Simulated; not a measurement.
# TlFNa2, PBE: a self-consistent calculation at fixed positions

Program: an electronic-structure code (development build), plane waves with its own PAW datasets. The cell is a known structure type with other elements put in, at an estimated volume. It was generated, and needn't be a real material.

## Input

Lengths are in Å, energies in eV and positions fractional. Keys for the starting density, mixing and convergence are left out.

```yaml
crystal:
  lattice:
    - [1.918853, 3.323547, 0.0]
    - [-1.918853, 3.323547, 0.0]
    - [0.0, -2.215698, 6.81744]
  atoms:
    - { symbol: Tl, position: [0.5, 0.5, 0.5] }
    - { symbol: F, position: [0.0, 0.0, 0.0] }
    - { symbol: Na, position: [0.2624, 0.2624, 0.7872] }
    - { symbol: Na, position: [0.7376, 0.7376, 0.2128] }
kpoints:
  mp_grid: { grid: [6, 6, 3], shift: [0.5, 0.5, 0.0] }
magnetization:
  spin_polarized: false
scf:
  occupations: { method: cold, width: 0.0714 }
  lower_state_search: "off"
hamiltonian:
  pseudopotentials: { kind: paw }
  xc: pbe
basis:
  ecutwfc: 420
```

## Result

- Free energy: -15226.8919 eV per cell, -3806.7230 eV per atom (its zero depends on the PAW datasets)
- Energy extrapolated to zero smearing: -15226.8916 eV per cell
- Valence electrons: 38
- k-points at the start of the run: 33
- Spin: not polarised

Electrons near each atom are the smooth valence density's integral over a sphere (radii in Å: Tl 1.40, F 0.96, Na 1.40). The spheres may overlap, only waves up to 11 Å⁻¹ are summed, and the values aren't ionic charges.

| Atom | Electrons |
|---|---|
| Tl 1 | 11.31 |
| F 2 | 6.64 |
| Na 3 | 8.29 |
| Na 4 | 8.29 |

Long-wave Fourier components of the smooth valence density, as its integral over the cell times exp(-iG·r), in electrons:

| h k l | d, Å | Re | Im |
|---|---|---|---|
| 0 0 1 | 6.817 | -0.74 | 0.00 |
| 0 0 2 | 3.409 | 1.32 | 0.00 |
| 1 1 -1 | 3.280 | -2.70 | 0.00 |
| 0 1 0 | 3.280 | -2.73 | 0.00 |
| 1 0 0 | 3.280 | -2.73 | 0.00 |
| 1 1 0 | 3.161 | -0.45 | 0.00 |
| 0 1 -1 | 3.161 | -0.42 | 0.00 |
| 1 0 -1 | 3.161 | -0.42 | 0.00 |
| 1 1 -2 | 2.787 | 23.9 | 0.00 |
| 0 1 1 | 2.787 | 23.9 | 0.00 |
| 1 0 1 | 2.787 | 23.9 | 0.00 |
| 1 1 1 | 2.579 | -5.41 | 0.00 |
| 0 1 -2 | 2.579 | -5.42 | 0.00 |
| 1 0 -2 | 2.579 | -5.42 | 0.00 |

This state isn't known to be the ground state.
